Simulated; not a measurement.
# F6CrHg, r2SCAN: a self-consistent calculation at fixed positions

Program: an electronic-structure code (development build), plane waves with its own PAW datasets. The cell is a slab in vacuum. It was generated, and needn't be a real material.

## Input

Lengths are in Å, energies in eV and positions fractional. Keys for the starting density, mixing and convergence are left out.

```yaml
crystal:
  lattice:
    - [5.104002, 0.0, 0.0]
    - [0.139134, -5.49192, 0.0]
    - [0.0, 0.0, 12.91835]
  atoms:
    - { symbol: F, position: [0.941724, 0.562982, 0.163425] }
    - { symbol: F, position: [0.504301, 0.445423, 0.260442] }
    - { symbol: F, position: [0.51392, 0.666605, 0.076813] }
    - { symbol: F, position: [0.349932, 0.884988, 0.258072] }
    - { symbol: F, position: [0.768298, 0.00468, 0.170927] }
    - { symbol: F, position: [0.307236, 0.143769, 0.034381] }
    - { symbol: Cr, position: [0.653661, 0.703867, 0.196283] }
    - { symbol: Hg, position: [0.16153, 0.2359, 0.208496] }
kpoints:
  mp_grid: { grid: [4, 4, 1], shift: [0.5, 0.0, 0.0] }
magnetization:
  spin_polarized: false
scf:
  occupations: { method: gaussian, width: 0.0185 }
  lower_state_search: "off"
hamiltonian:
  pseudopotentials: { kind: paw }
  xc: r2scan
basis:
  ecutwfc: 500
```

## Result

- Free energy: -22064.8287 eV per cell, -2758.1036 eV per atom (its zero depends on the PAW datasets)
- Energy extrapolated to zero smearing: -22064.8259 eV per cell
- Valence electrons: 76
- k-points at the start of the run: 8
- Spin: not polarised

Electrons near each atom are the smooth valence density's integral over a sphere (radii in Å: F 0.96, Cr 1.40, Hg 1.40). The spheres may overlap, only waves up to 11 Å⁻¹ are summed, and the values aren't ionic charges.

| Atom | Electrons |
|---|---|
| F 1 | 6.79 |
| F 2 | 6.74 |
| F 3 | 6.66 |
| F 4 | 6.70 |
| F 5 | 6.70 |
| F 6 | 6.55 |
| Cr 7 | 15.29 |
| Hg 8 | 18.33 |

Long-wave Fourier components of the smooth valence density, as its integral over the cell times exp(-iG·r), in electrons:

| h k l | d, Å | Re | Im |
|---|---|---|---|
| 0 0 1 | 12.918 | 28.7 | -61.7 |
| 0 0 2 | 6.459 | -34.8 | -34.7 |
| 0 1 0 | 5.492 | -1.63 | -0.70 |
| 1 0 0 | 5.102 | -10.2 | -6.62 |
| 0 1 1 | 5.054 | 0.73 | 3.29 |
| 0 1 -1 | 5.054 | 0.50 | -2.49 |
| 1 0 1 | 4.746 | -6.78 | 4.35 |
| 1 0 -1 | 4.746 | -0.63 | -7.22 |
| 0 0 3 | 4.306 | -24.6 | 19.3 |
| 0 1 2 | 4.184 | 6.47 | 2.32 |
| 0 1 -2 | 4.184 | 0.39 | -1.06 |
| 1 0 2 | 4.004 | 3.79 | -1.35 |
| 1 0 -2 | 4.004 | -5.58 | 0.84 |
| 1 1 0 | 3.786 | -20.0 | -22.1 |

This state isn't known to be the ground state.
